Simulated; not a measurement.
# Gd3N, LDA +U: a self-consistent calculation at fixed positions

Program: an electronic-structure code (development build), plane waves with its own PAW datasets. The cell is a crystal's, with a point defect. It was generated, and needn't be a real material.

## Input

Lengths are in Å, energies in eV and positions fractional. Keys for the starting density, mixing and convergence are left out.

```yaml
crystal:
  lattice:
    - [4.897229, 0.120828, 0.001601]
    - [0.120828, 4.909243, -0.102581]
    - [0.001601, -0.102581, 4.850089]
  atoms:
    - { symbol: Gd, position: [0.532393, 0.480789, 0.005107], spin: 7.0 }
    - { symbol: Gd, position: [0.994465, 0.503797, 0.485943], spin: 7.0 }
    - { symbol: Gd, position: [0.494675, 0.005349, 0.502281], spin: 7.0 }
    - { symbol: "N", position: [0.469882, 0.506969, 0.528548] }
kpoints:
  mp_grid: { grid: [4, 4, 4], shift: [0.5, 0.0, 0.5] }
magnetization:
  spin_polarized: true
scf:
  occupations: { method: fermi_dirac }
hamiltonian:
  pseudopotentials: { kind: paw }
  xc: lda
  hubbard:
    projectors: all-electron-ortho-atomic
    sites: [{ species: Gd, l: f, u_eff: 2.36 }]
    double_counting: amf
basis:
  ecutwfc: 420
```

## Result

- Free energy: -27755.7094 eV per cell, -6938.9274 eV per atom (its zero depends on the PAW datasets)
- Energy extrapolated to zero smearing: -27755.5667 eV per cell
- Valence electrons: 59
- k-points at the start of the run: 32
- Spin: collinear
- Total spin moment of the cell: about 22.5 μB

Electrons near each atom are the smooth valence density's integral over a sphere (radii in Å: Gd 1.40, N 1.02). The spheres may overlap, only waves up to 11 Å⁻¹ are summed, and the values aren't ionic charges. The spin moments are the program's own, from other spheres that don't overlap.

| Atom | Electrons | Spin moment, μB |
|---|---|---|
| Gd 1 | 15.83 | 6.84 |
| Gd 2 | 15.82 | 6.84 |
| Gd 3 | 15.80 | 6.90 |
| N 4 | 4.81 | -0.03 |

Long-wave Fourier components of the smooth valence density, as its integral over the cell times exp(-iG·r), in electrons:

| h k l | d, Å | Re | Im |
|---|---|---|---|
| 0 1 0 | 4.902 | -18.4 | -1.65 |
| 1 0 0 | 4.893 | -18.1 | 2.05 |
| 0 0 1 | 4.847 | -18.3 | -0.70 |
| 1 1 0 | 3.551 | -7.97 | -0.53 |
| 0 1 -1 | 3.521 | -7.80 | -2.33 |
| 1 0 1 | 3.447 | -7.25 | 1.53 |
| 1 0 -1 | 3.440 | -7.73 | 4.53 |
| 1 -1 0 | 3.381 | -8.12 | -4.17 |
| 0 1 1 | 3.376 | -7.53 | -0.58 |
| 1 1 -1 | 2.905 | 27.1 | -2.25 |
| 1 1 1 | 2.826 | 26.2 | -0.17 |
| 1 -1 1 | 2.813 | 25.5 | -1.67 |
| 1 -1 -1 | 2.734 | 25.4 | -3.53 |
| 0 2 0 | 2.451 | 28.3 | 0.83 |

This state isn't known to be the ground state.
